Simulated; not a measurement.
# Ru2Te6, r2SCAN: a self-consistent calculation at fixed positions

Program: an electronic-structure code (development build), plane waves with its own PAW datasets. The cell is a known structure type with other elements put in, at an estimated volume. It was generated, and needn't be a real material.

## Input

Lengths are in Å, energies in eV and positions fractional. Keys for the starting density, mixing and convergence are left out.

```yaml
crystal:
  lattice:
    - [0.0, -3.739862, 5.492071]
    - [3.051108, -2.162695, -5.492071]
    - [4.183875, 2.162695, 5.492071]
  atoms:
    - { symbol: Ru, position: [0.0, 0.0, 0.0] }
    - { symbol: Ru, position: [0.5, 0.5, 0.5] }
    - { symbol: Te, position: [0.4, 0.9, 0.75] }
    - { symbol: Te, position: [0.1, 0.25, 0.75] }
    - { symbol: Te, position: [0.75, 0.6, 0.75] }
    - { symbol: Te, position: [0.6, 0.1, 0.25] }
    - { symbol: Te, position: [0.9, 0.75, 0.25] }
    - { symbol: Te, position: [0.25, 0.4, 0.25] }
kpoints:
  mp_grid: { grid: [4, 4, 3], shift: [0.5, 0.5, 0.5] }
magnetization:
  spin_polarized: false
scf:
  occupations: { method: gaussian, width: 0.1822 }
  lower_state_search: "off"
hamiltonian:
  pseudopotentials: { kind: paw }
  xc: r2scan
basis:
  ecutwfc: 500
```

## Result

- Free energy: -53749.7287 eV per cell, -6718.7161 eV per atom (its zero depends on the PAW datasets)
- Energy extrapolated to zero smearing: -53749.6687 eV per cell
- Valence electrons: 128
- k-points at the start of the run: 16
- Spin: not polarised

Electrons near each atom are the smooth valence density's integral over a sphere (radii in Å: Ru 1.40, Te 1.40). The spheres may overlap, only waves up to 11 Å⁻¹ are summed, and the values aren't ionic charges.

| Atom | Electrons |
|---|---|
| Ru 1 | 15.24 |
| Ru 2 | 15.24 |
| Te 3 | 14.00 |
| Te 4 | 14.00 |
| Te 5 | 14.00 |
| Te 6 | 14.00 |
| Te 7 | 14.00 |
| Te 8 | 14.00 |

Long-wave Fourier components of the smooth valence density, as its integral over the cell times exp(-iG·r), in electrons:

| h k l | d, Å | Re | Im |
|---|---|---|---|
| 1 0 1 | 4.879 | 30.4 | 0.00 |
| 1 -1 0 | 4.879 | 30.4 | 0.00 |
| 0 1 -1 | 4.879 | 30.4 | 0.00 |
| 0 1 1 | 3.593 | 18.6 | 0.00 |
| 1 0 -1 | 3.593 | 18.6 | 0.00 |
| 1 -1 2 | 3.593 | 18.6 | 0.00 |
| 2 -1 1 | 3.322 | -9.04 | 0.00 |
| 1 1 0 | 3.322 | -9.04 | 0.00 |
| 1 -2 1 | 3.322 | -9.04 | 0.00 |
| 0 0 2 | 3.067 | -37.4 | 0.00 |
| 1 1 -1 | 2.921 | -46.8 | 0.00 |
| 2 -1 0 | 2.921 | 46.8 | 0.00 |
| 2 -1 2 | 2.921 | -46.8 | 0.00 |
| 1 1 1 | 2.921 | 46.8 | 0.00 |

This state isn't known to be the ground state.
